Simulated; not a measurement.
# U2Se2, PBE +U: a self-consistent calculation at fixed positions

Program: an electronic-structure code (development build), plane waves with its own PAW datasets. The cell matches entry 4031649 of the Crystallography Open Database, at 1.017 times its volume per atom.

## Input

Lengths are in Å, energies in eV and positions fractional. Keys for the starting density, mixing and convergence are left out.

```yaml
crystal:
  lattice:
    - [2.90644957, 2.90644957, 5.81289913]
    - [5.81289913, 2.90644957, 2.90644957]
    - [2.90644957, 5.81289913, 2.90644957]
  atoms:
    - { symbol: U, position: [0.25, 0.25, 0.25], spin: 2.0 }
    - { symbol: U, position: [0.75, 0.75, 0.75], spin: -2.0 }
    - { symbol: Se, position: [0.0, 0.0, 0.0], spin: 0.0 }
    - { symbol: Se, position: [0.5, 0.5, 0.5], spin: 0.0 }
kpoints:
  mp_grid: { grid: [5, 5, 5], shift: [0.0, 0.0, 0.0] }
magnetization:
  spin_polarized: true
scf:
  occupations: { method: cold, width: 0.025 }
hamiltonian:
  pseudopotentials: { kind: paw }
  xc: pbe
  hubbard:
    projectors: all-electron-ortho-atomic
    sites: [{ species: U, l: f, u_eff: 3.16 }]
basis:
  ecutwfc: 420
```

## Result

- Free energy: -39120.7534 eV per cell, -9780.1883 eV per atom (its zero depends on the PAW datasets)
- Energy extrapolated to zero smearing: -39120.7535 eV per cell
- Valence electrons: 60
- k-points at the start of the run: 63 (the crystal's symmetry wasn't imposed)
- Spin: collinear
- Total spin moment of the cell: about 0.0 μB

Electrons near each atom are the smooth valence density's integral over a sphere (radii in Å: U 1.40, Se 1.40). The spheres may overlap, only waves up to 11 Å⁻¹ are summed, and the values aren't ionic charges. The spin moments are the program's own, from other spheres that don't overlap.

| Atom | Electrons | Spin moment, μB |
|---|---|---|
| U 1 | 10.96 | 2.65 |
| U 2 | 10.96 | -2.65 |
| Se 3 | 15.29 | 0.00 |
| Se 4 | 15.29 | 0.00 |

Long-wave Fourier components of the smooth valence density, as the integral over the cell of the density times exp(-iG·r), in electrons:

| h k l | d, Å | Re | Im |
|---|---|---|---|
| 2 2 2 | 3.356 | 10.2 | 0.00 |
| 1 0 1 | 3.356 | 10.2 | 0.00 |
| 0 1 1 | 3.356 | 10.2 | 0.00 |
| 1 1 0 | 3.356 | 10.2 | 0.00 |
| 1 1 2 | 2.906 | 31.9 | 0.00 |
| 2 1 1 | 2.906 | 31.9 | 0.00 |
| 1 2 1 | 2.906 | 31.9 | 0.00 |
| 3 2 3 | 2.055 | 20.7 | 0.00 |
| 2 3 3 | 2.055 | 20.7 | 0.00 |
| 3 3 2 | 2.055 | 20.7 | 0.00 |
| 1 0 -1 | 2.055 | 20.7 | 0.00 |
| 0 1 -1 | 2.055 | 20.7 | 0.00 |
| 1 -1 0 | 2.055 | 20.7 | 0.00 |
| 3 3 4 | 1.753 | 10.9 | 0.00 |

This state isn't known to be the ground state. An open f shell has many self-consistent states, and a run often ends in a higher one.
